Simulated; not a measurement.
# VAs2, PBE: a self-consistent calculation at fixed positions

Program: an electronic-structure code (development build), plane waves with its own PAW datasets. The cell is a known structure type with other elements put in, at an estimated volume. It was generated, and needn't be a real material.

## Input

Lengths are in Å, energies in eV and positions fractional. Keys for the starting density, mixing and convergence are left out.

```yaml
crystal:
  lattice:
    - [3.105008, 1.903432, 0.0]
    - [3.105008, -1.903432, 0.0]
    - [-0.003058, 0.0, -4.378713]
  atoms:
    - { symbol: V, position: [0.0, 0.0, 0.0] }
    - { symbol: As, position: [0.6879, 0.6879, 0.7111] }
    - { symbol: As, position: [0.3121, 0.3121, 0.2889] }
kpoints:
  mp_grid: { grid: [6, 6, 4], shift: [0.0, 0.0, 0.0] }
magnetization:
  spin_polarized: false
scf:
  occupations: { method: fermi_dirac }
  lower_state_search: "off"
hamiltonian:
  pseudopotentials: { kind: paw }
  xc: pbe
basis:
  ecutwfc: 420
```

## Result

- Free energy: -12623.5948 eV per cell, -4207.8649 eV per atom (its zero depends on the PAW datasets)
- Energy extrapolated to zero smearing: -12623.5464 eV per cell
- Valence electrons: 43
- k-points at the start of the run: 47
- Spin: not polarised

Electrons near each atom are the smooth valence density's integral over a sphere (radii in Å: V 1.40, As 1.40). The spheres may overlap, only waves up to 11 Å⁻¹ are summed, and the values aren't ionic charges.

| Atom | Electrons |
|---|---|
| V 1 | 12.48 |
| As 2 | 14.22 |
| As 3 | 14.22 |

Long-wave Fourier components of the smooth valence density, as its integral over the cell times exp(-iG·r), in electrons:

| h k l | d, Å | Re | Im |
|---|---|---|---|
| 0 0 1 | 4.379 | 4.45 | 0.00 |
| 1 0 0 | 3.246 | 0.79 | 0.00 |
| 0 1 0 | 3.246 | 0.79 | 0.00 |
| 1 1 0 | 3.105 | -6.05 | 0.00 |
| 1 0 -1 | 2.608 | 25.4 | 0.00 |
| 0 1 -1 | 2.608 | 25.4 | 0.00 |
| 1 0 1 | 2.607 | -7.23 | 0.00 |
| 0 1 1 | 2.607 | -7.23 | 0.00 |
| 1 1 -1 | 2.534 | -1.80 | 0.00 |
| 1 1 1 | 2.532 | 22.2 | 0.00 |
| 0 0 2 | 2.189 | -7.64 | 0.00 |
| 1 -1 0 | 1.903 | 18.9 | 0.00 |
| 2 1 0 | 1.819 | 16.8 | 0.00 |
| 1 2 0 | 1.819 | 16.8 | 0.00 |

This state isn't known to be the ground state.
